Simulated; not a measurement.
# Sn2As2O6H2, a composed functional: a self-consistent calculation at fixed positions

Program: an electronic-structure code (development build), plane waves with its own PAW datasets. The cell is a known structure type with other elements put in, then strained and with its atoms displaced. It was generated, and needn't be a real material.

## Input

Lengths are in Å, energies in eV and positions fractional. Keys for the starting density, mixing and convergence are left out.

```yaml
crystal:
  lattice:
    - [4.673892, 0.001663, 4.116437]
    - [3.662619, -6.273629, -0.143527]
    - [2.461431, -0.1105, -4.177578]
  atoms:
    - { symbol: Sn, position: [0.757325, 0.265809, 0.831478] }
    - { symbol: Sn, position: [0.024006, 0.732995, 0.60242] }
    - { symbol: As, position: [0.363237, 0.280849, 0.234653] }
    - { symbol: As, position: [0.635341, 0.722032, 0.032309] }
    - { symbol: O, position: [0.602877, 0.143112, 0.189762] }
    - { symbol: O, position: [0.760157, 0.837141, 0.845732] }
    - { symbol: O, position: [0.140548, 0.430084, 0.989417] }
    - { symbol: O, position: [0.587642, 0.56213, 0.909992] }
    - { symbol: O, position: [0.39934, 0.397388, 0.48215] }
    - { symbol: O, position: [0.793127, 0.612461, 0.374154] }
    - { symbol: H, position: [0.262368, 0.139675, 0.381883] }
    - { symbol: H, position: [0.400388, 0.863199, 0.014264] }
kpoints:
  mp_grid: { grid: [4, 3, 4], shift: [0.5, 0.0, 0.5] }
magnetization:
  spin_polarized: false
scf:
  occupations: { method: methfessel_paxton, width: 0.065 }
  lower_state_search: "off"
hamiltonian:
  pseudopotentials: { kind: paw }
  xc: { exchange: r2scan, correlation: pbesol }
basis:
  ecutwfc: 500
```

## Result

- Free energy: -25281.2876 eV per cell, -2106.7740 eV per atom (its zero depends on the PAW datasets)
- Energy extrapolated to zero smearing: -25281.2876 eV per cell
- Valence electrons: 96
- k-points at the start of the run: 24
- Spin: not polarised

Electrons near each atom are the smooth valence density's integral over a sphere (radii in Å: Sn 1.40, As 1.40, O 0.95, H 0.66). The spheres may overlap, only waves up to 11 Å⁻¹ are summed, and the values aren't ionic charges.

| Atom | Electrons |
|---|---|
| Sn 1 | 12.01 |
| Sn 2 | 12.00 |
| As 3 | 18.19 |
| As 4 | 18.24 |
| O 5 | 5.98 |
| O 6 | 6.01 |
| O 7 | 6.29 |
| O 8 | 6.04 |
| O 9 | 5.83 |
| O 10 | 6.02 |
| H 11 | 0.78 |
| H 12 | 0.81 |

Long-wave Fourier components of the smooth valence density, as its integral over the cell times exp(-iG·r), in electrons:

| h k l | d, Å | Re | Im |
|---|---|---|---|
| 0 1 0 | 6.214 | -18.8 | 0.46 |
| 1 1 0 | 5.505 | -14.4 | 17.2 |
| 1 0 0 | 5.470 | -14.1 | 17.8 |
| 0 1 1 | 4.515 | -14.1 | -0.30 |
| 0 0 1 | 4.375 | 15.4 | -1.34 |
| 1 0 -1 | 4.154 | -0.30 | -1.06 |
| 1 -1 -1 | 3.512 | 8.55 | 32.8 |
| 1 1 1 | 3.453 | -0.70 | 0.93 |
| 1 2 0 | 3.443 | 17.0 | -8.82 |
| 1 -1 0 | 3.417 | 17.1 | -8.44 |
| 1 1 -1 | 3.398 | -10.5 | -33.0 |
| 0 2 1 | 3.200 | -12.0 | 0.29 |
| 0 2 0 | 3.107 | -30.2 | -0.04 |
| 1 2 1 | 3.069 | 25.7 | -27.4 |

This state isn't known to be the ground state.
